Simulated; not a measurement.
# O4Cl2Bi2Ba2, r2SCAN: a self-consistent calculation at fixed positions

Program: an electronic-structure code (development build), plane waves with its own PAW datasets. The cell is a known structure type with other elements put in, at an estimated volume. It was generated, and needn't be a real material.

## Input

Lengths are in Å, energies in eV and positions fractional. Keys for the starting density, mixing and convergence are left out.

```yaml
crystal:
  lattice:
    - [5.777807, 0.0, 0.0]
    - [2.888903, -6.696647, 0.0]
    - [0.0, 0.0, -5.560036]
  atoms:
    - { symbol: O, position: [0.251, 0.0, 0.0] }
    - { symbol: O, position: [0.749, 0.0, 0.5] }
    - { symbol: O, position: [0.749, 0.0, 0.0] }
    - { symbol: O, position: [0.251, 0.0, 0.5] }
    - { symbol: Cl, position: [0.748, 0.504, 0.75] }
    - { symbol: Cl, position: [0.252, 0.496, 0.25] }
    - { symbol: Bi, position: [0.0689, 0.8622, 0.75] }
    - { symbol: Bi, position: [0.9311, 0.1378, 0.25] }
    - { symbol: Ba, position: [0.3971, 0.2058, 0.75] }
    - { symbol: Ba, position: [0.6029, 0.7942, 0.25] }
kpoints:
  mp_grid: { grid: [4, 3, 3], shift: [0.5, 0.0, 0.0] }
magnetization:
  spin_polarized: false
scf:
  occupations: { method: cold, width: 0.1537 }
  lower_state_search: "off"
hamiltonian:
  pseudopotentials: { kind: paw }
  xc: r2scan
basis:
  ecutwfc: 500
```

## Result

- Free energy: -41202.9181 eV per cell, -4120.2918 eV per atom (its zero depends on the PAW datasets)
- Energy extrapolated to zero smearing: -41202.9181 eV per cell
- Valence electrons: 88
- k-points at the start of the run: 12
- Spin: not polarised

Electrons near each atom are the smooth valence density's integral over a sphere (radii in Å: O 0.95, Cl 1.28, Bi 1.40, Ba 1.40). The spheres may overlap, only waves up to 11 Å⁻¹ are summed, and the values aren't ionic charges.

| Atom | Electrons |
|---|---|
| O 1 | 5.75 |
| O 2 | 5.75 |
| O 3 | 5.75 |
| O 4 | 5.75 |
| Cl 5 | 6.20 |
| Cl 6 | 6.20 |
| Bi 7 | 12.79 |
| Bi 8 | 12.79 |
| Ba 9 | 7.51 |
| Ba 10 | 7.51 |

Long-wave Fourier components of the smooth valence density, as the integral over the cell of the density times exp(-iG·r), in electrons:

| h k l | d, Å | Re | Im |
|---|---|---|---|
| 0 1 0 | 6.697 | 31.3 | 0.00 |
| 1 0 0 | 5.305 | 10.0 | 0.00 |
| 1 1 0 | 5.305 | 10.0 | 0.00 |
| 0 1 1 | 4.278 | -5.27 | 0.00 |
| 0 1 -1 | 4.278 | 5.27 | 0.00 |
| 1 0 1 | 3.838 | 4.84 | 0.00 |
| 1 0 -1 | 3.838 | -4.84 | 0.00 |
| 1 1 1 | 3.838 | -4.84 | 0.00 |
| 1 1 -1 | 3.838 | 4.84 | 0.00 |
| 1 -1 0 | 3.533 | 8.19 | 0.00 |
| 1 2 0 | 3.533 | 8.19 | 0.00 |
| 0 2 0 | 3.348 | 17.5 | 0.00 |
| 1 2 1 | 2.982 | -28.6 | 0.00 |
| 1 2 -1 | 2.982 | 28.6 | 0.00 |

This state isn't known to be the ground state.
